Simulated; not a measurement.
# Sr2RuO4, PBE +U with spin-orbit coupling: a self-consistent calculation at fixed positions

Program: an electronic-structure code (development build), plane waves with its own PAW datasets. The cell is strained, with displaced atoms. It was generated, and needn't be a real material.

## Input

Lengths are in Å, energies in eV and positions fractional. Keys for the starting density, mixing and convergence are left out.

```yaml
crystal:
  lattice:
    - [0.05325, 3.677479, -0.008113]
    - [3.792839, 0.05325, 0.033443]
    - [1.868175, 1.878675, -6.143828]
  atoms:
    - { symbol: Sr, position: [0.360084, 0.344379, 0.299618] }
    - { symbol: Sr, position: [0.6522, 0.637106, 0.715152] }
    - { symbol: Ru, position: [0.010461, 0.004782, 0.987075], spin: 2, spin_axis: [0.27922, 0.28079, -0.91826] }
    - { symbol: O, position: [0.501142, 0.985585, 0.997137] }
    - { symbol: O, position: [0.008744, 0.502493, 2.3e-05] }
    - { symbol: O, position: [0.163682, 0.15949, 0.674113] }
    - { symbol: O, position: [0.834049, 0.82434, 0.325444] }
kpoints:
  mp_grid: { grid: [5, 5, 3], shift: [0.0, 0.5, 0.5] }
magnetization:
  noncollinear: true
  spin_orbit: true
scf:
  occupations: { method: fermi_dirac }
hamiltonian:
  pseudopotentials: { kind: paw_fr }
  xc: pbe
  hubbard:
    projectors: all-electron-ortho-atomic
    sites: [{ species: Ru, l: d, u_eff: 2.99 }]
basis:
  ecutwfc: 420
```

## Result

- Free energy: -15240.7338 eV per cell, -2177.2477 eV per atom (its zero depends on the PAW datasets)
- Energy extrapolated to zero smearing: -15240.7059 eV per cell
- Valence electrons: 60
- k-points at the start of the run: 75
- Spin: spinor wavefunctions
- Total spin moment of the cell: about (0.0, 0.0, -1.9) μB

Electrons near each atom are the smooth valence density's integral over a sphere (radii in Å: Sr 1.40, Ru 1.40, O 0.95). The spheres may overlap, only waves up to 11 Å⁻¹ are summed, and the values aren't ionic charges. The spin moments are the program's own, under a smooth weight round each atom that overlaps its neighbours', so an atom can show some of a neighbour's spin and they needn't add up to the total.

| Atom | Electrons | Spin moment (x, y, z), μB |
|---|---|---|
| Sr 1 | 8.20 | 0.00, 0.00, -0.01 |
| Sr 2 | 8.23 | 0.00, 0.00, -0.01 |
| Ru 3 | 16.58 | -0.02, -0.02, -1.12 |
| O 4 | 5.93 | -0.01, -0.01, -0.42 |
| O 5 | 5.86 | -0.01, -0.01, -0.35 |
| O 6 | 5.74 | 0.00, 0.00, -0.14 |
| O 7 | 5.67 | 0.00, 0.00, -0.08 |

Eigenvalues of the Hubbard occupation matrices (spin and orbital together):

- Ru 3 4d: 0.39 0.41 0.42 0.45 0.46 0.57 0.76 0.97 0.98 0.98

Long-wave Fourier components of the smooth valence density, as its integral over the cell times exp(-iG·r), in electrons:

| h k l | d, Å | Re | Im |
|---|---|---|---|
| 0 0 1 | 6.156 | 15.7 | 1.37 |
| 0 1 0 | 3.642 | 8.99 | 0.06 |
| 0 1 1 | 3.605 | 9.41 | 1.36 |
| 1 0 1 | 3.527 | 9.29 | 0.45 |
| 1 0 0 | 3.518 | 9.01 | -0.62 |
| 0 0 2 | 3.078 | 4.99 | 2.54 |
| 0 1 -1 | 2.810 | 8.10 | -0.22 |
| 0 1 2 | 2.760 | 7.87 | 1.04 |
| 1 0 2 | 2.745 | 7.81 | -0.60 |
| 1 0 -1 | 2.732 | 7.75 | -1.39 |
| 1 1 1 | 2.678 | 16.7 | 0.03 |
| 1 -1 0 | 2.602 | 16.0 | -0.83 |
| 1 1 0 | 2.464 | -5.72 | -1.07 |
| 1 1 2 | 2.447 | -5.06 | 0.27 |

This state isn't known to be the ground state.
